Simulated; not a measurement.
# Bi2Cd2I2Se4, PBE: a self-consistent calculation at fixed positions

Program: an electronic-structure code (development build), plane waves with its own PAW datasets. The cell is strained, with displaced atoms. It was generated, and needn't be a real material.

## Input

Lengths are in Å, energies in eV and positions fractional. Keys for the starting density, mixing and convergence are left out.

```yaml
crystal:
  lattice:
    - [-0.012978, 4.179151, -0.032577]
    - [6.914372, -2.11072, 0.026319]
    - [0.143378, 0.078719, -10.259089]
  atoms:
    - { symbol: Bi, position: [0.299514, 0.574536, 0.308758] }
    - { symbol: Bi, position: [0.708669, 0.425743, 0.69072] }
    - { symbol: Cd, position: [0.004245, 0.996314, 0.497648] }
    - { symbol: Cd, position: [0.002569, 0.00877, 0.000634] }
    - { symbol: I, position: [0.360009, 0.71738, 0.91648] }
    - { symbol: I, position: [0.63066, 0.277503, 0.078792] }
    - { symbol: Se, position: [0.911384, 0.84662, 0.252752] }
    - { symbol: Se, position: [0.092346, 0.156813, 0.742802] }
    - { symbol: Se, position: [0.353823, 0.711759, 0.561328] }
    - { symbol: Se, position: [0.643239, 0.281166, 0.44335] }
kpoints:
  mp_grid: { grid: [5, 3, 2], shift: [0.5, 0.0, 0.0] }
magnetization:
  spin_polarized: false
scf:
  occupations: { method: fermi_dirac }
  lower_state_search: "off"
hamiltonian:
  pseudopotentials: { kind: paw }
  xc: pbe
basis:
  ecutwfc: 420
```

## Result

- Free energy: -78208.7107 eV per cell, -7820.8711 eV per atom (its zero depends on the PAW datasets)
- Energy extrapolated to zero smearing: -78208.7105 eV per cell
- Valence electrons: 168
- k-points at the start of the run: 16
- Spin: not polarised

Electrons near each atom are the smooth valence density's integral over a sphere (radii in Å: Bi 1.40, Cd 1.40, I 1.40, Se 1.40). The spheres may overlap, only waves up to 11 Å⁻¹ are summed, and the values aren't ionic charges.

| Atom | Electrons |
|---|---|
| Bi 1 | 12.63 |
| Bi 2 | 12.66 |
| Cd 3 | 18.60 |
| Cd 4 | 18.60 |
| I 5 | 15.09 |
| I 6 | 15.10 |
| Se 7 | 14.97 |
| Se 8 | 14.98 |
| Se 9 | 14.94 |
| Se 10 | 14.95 |

Long-wave Fourier components of the smooth valence density, as its integral over the cell times exp(-iG·r), in electrons:

| h k l | d, Å | Re | Im |
|---|---|---|---|
| 0 0 1 | 10.258 | -11.6 | 0.46 |
| 0 1 0 | 6.907 | 17.9 | -0.96 |
| 0 1 1 | 5.763 | 18.0 | -2.21 |
| 0 1 -1 | 5.696 | -1.44 | 0.17 |
| 0 0 2 | 5.129 | 24.6 | -0.60 |
| 0 1 2 | 4.143 | 12.3 | -1.59 |
| 0 1 -2 | 4.093 | 35.7 | -1.75 |
| 1 -1 0 | 4.007 | 19.5 | -0.09 |
| 1 0 0 | 3.993 | 15.1 | -1.40 |
| 1 -1 1 | 3.747 | -5.97 | -0.33 |
| 1 0 1 | 3.744 | 13.6 | -0.07 |
| 1 -1 -1 | 3.718 | 10.7 | 1.96 |
| 1 0 -1 | 3.698 | -10.3 | 0.12 |
| 0 2 0 | 3.454 | -11.5 | -2.40 |

This state isn't known to be the ground state.
